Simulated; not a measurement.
# MgLu2H4, a composed functional: a self-consistent calculation at fixed positions

Program: an electronic-structure code (development build), plane waves with its own PAW datasets. The cell is a known structure type with other elements put in, then strained and with its atoms displaced. It was generated, and needn't be a real material.

## Input

Lengths are in Å, energies in eV and positions fractional. Keys for the starting density, mixing and convergence are left out.

```yaml
crystal:
  lattice:
    - [-0.089847, 3.757064, -0.09939]
    - [3.870224, -0.089847, -0.083677]
    - [2.031086, 2.000962, -6.450398]
  atoms:
    - { symbol: Mg, position: [0.001929, 0.004964, 0.995976] }
    - { symbol: Lu, position: [0.347649, 0.352774, 0.288041] }
    - { symbol: Lu, position: [0.649746, 0.646932, 0.699614] }
    - { symbol: H, position: [0.145612, 0.154737, 0.710392] }
    - { symbol: H, position: [0.858559, 0.846295, 0.29692] }
    - { symbol: H, position: [0.48902, 0.004938, 0.006977] }
    - { symbol: H, position: [0.00923, 0.510561, 0.990462] }
kpoints:
  mp_grid: { grid: [5, 5, 3], shift: [0.5, 0.5, 0.0] }
magnetization:
  spin_polarized: false
scf:
  occupations: { method: methfessel_paxton, width: 0.015 }
  lower_state_search: "off"
hamiltonian:
  pseudopotentials: { kind: paw }
  xc: { exchange: r2scan, correlation: pbe }
basis:
  ecutwfc: 500
```

## Result

- Free energy: -31473.8889 eV per cell, -4496.2698 eV per atom (its zero depends on the PAW datasets)
- Energy extrapolated to zero smearing: -31473.8888 eV per cell
- Valence electrons: 64
- k-points at the start of the run: 38
- Spin: not polarised

Electrons near each atom are the smooth valence density's integral over a sphere (radii in Å: Mg 1.40, Lu 1.40, H 0.66). The spheres may overlap, only waves up to 11 Å⁻¹ are summed, and the values aren't ionic charges.

| Atom | Electrons |
|---|---|
| Mg 1 | 9.36 |
| Lu 2 | 22.70 |
| Lu 3 | 22.70 |
| H 4 | 0.63 |
| H 5 | 0.61 |
| H 6 | 0.68 |
| H 7 | 0.66 |

Long-wave Fourier components of the smooth valence density, as its integral over the cell times exp(-iG·r), in electrons:

| h k l | d, Å | Re | Im |
|---|---|---|---|
| 0 0 1 | 6.347 | -2.16 | -0.23 |
| 0 1 1 | 3.744 | -14.2 | -1.06 |
| 1 0 1 | 3.651 | -14.9 | -1.06 |
| 0 1 0 | 3.650 | -14.2 | -0.24 |
| 1 0 0 | 3.544 | -13.1 | -0.41 |
| 0 0 2 | 3.174 | -22.3 | -1.87 |
| 0 1 2 | 2.921 | 37.1 | 2.56 |
| 1 0 2 | 2.885 | 36.5 | 3.07 |
| 0 1 -1 | 2.791 | 36.1 | -1.48 |
| 1 -1 0 | 2.759 | 39.2 | 0.28 |
| 1 0 -1 | 2.734 | 36.0 | -1.37 |
| 1 1 1 | 2.628 | 38.0 | 1.37 |
| 1 -1 1 | 2.537 | -2.57 | -0.11 |
| 1 -1 -1 | 2.524 | -3.84 | 0.17 |

This state isn't known to be the ground state.
